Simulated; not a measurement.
# Ag6Li5Sb4, PBE: a self-consistent calculation at fixed positions

Program: an electronic-structure code (development build), plane waves with its own PAW datasets. The system is an isolated atom, molecule or cluster in a periodic box.

## Input

Lengths are in Å, energies in eV and positions fractional. Keys for the starting density, mixing and convergence are left out.

```yaml
crystal:
  lattice:
    - [15.122098, 0.0, 0.0]
    - [0.0, 15.122098, 0.0]
    - [0.0, 0.0, 15.122098]
  atoms:
    - { symbol: Ag, position: [0.5, 0.5, 0.293575138] }
    - { symbol: Ag, position: [0.5, 0.293575138, 0.5] }
    - { symbol: Ag, position: [0.706424862, 0.5, 0.5] }
    - { symbol: Li, position: [0.603212431, 0.396787569, 0.396787569] }
    - { symbol: Ag, position: [0.293575138, 0.5, 0.5] }
    - { symbol: Ag, position: [0.5, 0.706424862, 0.5] }
    - { symbol: Li, position: [0.396787569, 0.603212431, 0.396787569] }
    - { symbol: Ag, position: [0.5, 0.5, 0.706424862] }
    - { symbol: Li, position: [0.396787569, 0.396787569, 0.603212431] }
    - { symbol: Sb, position: [0.396787569, 0.396787569, 0.396787569] }
    - { symbol: Li, position: [0.5, 0.5, 0.5] }
    - { symbol: Li, position: [0.603212431, 0.603212431, 0.603212431] }
    - { symbol: Sb, position: [0.603212431, 0.603212431, 0.396787569] }
    - { symbol: Sb, position: [0.603212431, 0.396787569, 0.603212431] }
    - { symbol: Sb, position: [0.396787569, 0.603212431, 0.603212431] }
kpoints:
  mp_grid: { grid: [1, 1, 1], shift: [0.0, 0.0, 0.0] }
magnetization:
  spin_polarized: false
scf:
  occupations: { method: gaussian, width: 0.135 }
  lower_state_search: "off"
hamiltonian:
  pseudopotentials: { kind: paw }
  xc: pbe
total_charge: 1
basis:
  ecutwfc: 420
```

## Result

- Free energy: -72495.6940 eV per cell, -4833.0463 eV per atom (its zero depends on the PAW datasets)
- Energy extrapolated to zero smearing: -72495.5898 eV per cell
- Valence electrons: 188
- k-points at the start of the run: 1
- Spin: not polarised

Electrons near each atom are the smooth valence density's integral over a sphere (radii in Å: Ag 1.40, Li 1.40, Sb 1.40). The spheres may overlap, only waves up to 11 Å⁻¹ are summed, and the values aren't ionic charges.

| Atom | Electrons |
|---|---|
| Ag 1 | 18.01 |
| Ag 2 | 18.01 |
| Ag 3 | 18.01 |
| Li 4 | 2.53 |
| Ag 5 | 18.01 |
| Ag 6 | 18.01 |
| Li 7 | 2.53 |
| Ag 8 | 18.01 |
| Li 9 | 2.53 |
| Sb 10 | 13.15 |
| Li 11 | 3.02 |
| Li 12 | 2.53 |
| Sb 13 | 13.15 |
| Sb 14 | 13.15 |
| Sb 15 | 13.15 |

Long-wave Fourier components of the smooth valence density, as its integral over the cell times exp(-iG·r), in electrons:

| h k l | d, Å | Re | Im |
|---|---|---|---|
| 0 0 1 | 15.122 | -143 | 0.00 |
| 0 1 0 | 15.122 | -143 | 0.00 |
| 1 0 0 | 15.122 | -143 | 0.00 |
| 0 1 1 | 10.693 | 103 | 0.00 |
| 0 1 -1 | 10.693 | 103 | 0.00 |
| 1 0 1 | 10.693 | 103 | 0.00 |
| 1 0 -1 | 10.693 | 103 | 0.00 |
| 1 1 0 | 10.693 | 103 | 0.00 |
| 1 -1 0 | 10.693 | 103 | 0.00 |
| 1 1 1 | 8.731 | -65.9 | 10.4 |
| 1 1 -1 | 8.731 | -65.9 | -10.4 |
| 1 -1 1 | 8.731 | -65.9 | -10.4 |
| 1 -1 -1 | 8.731 | -65.9 | 10.4 |
| 0 0 2 | 7.561 | 60.8 | 0.00 |

This state isn't known to be the ground state.
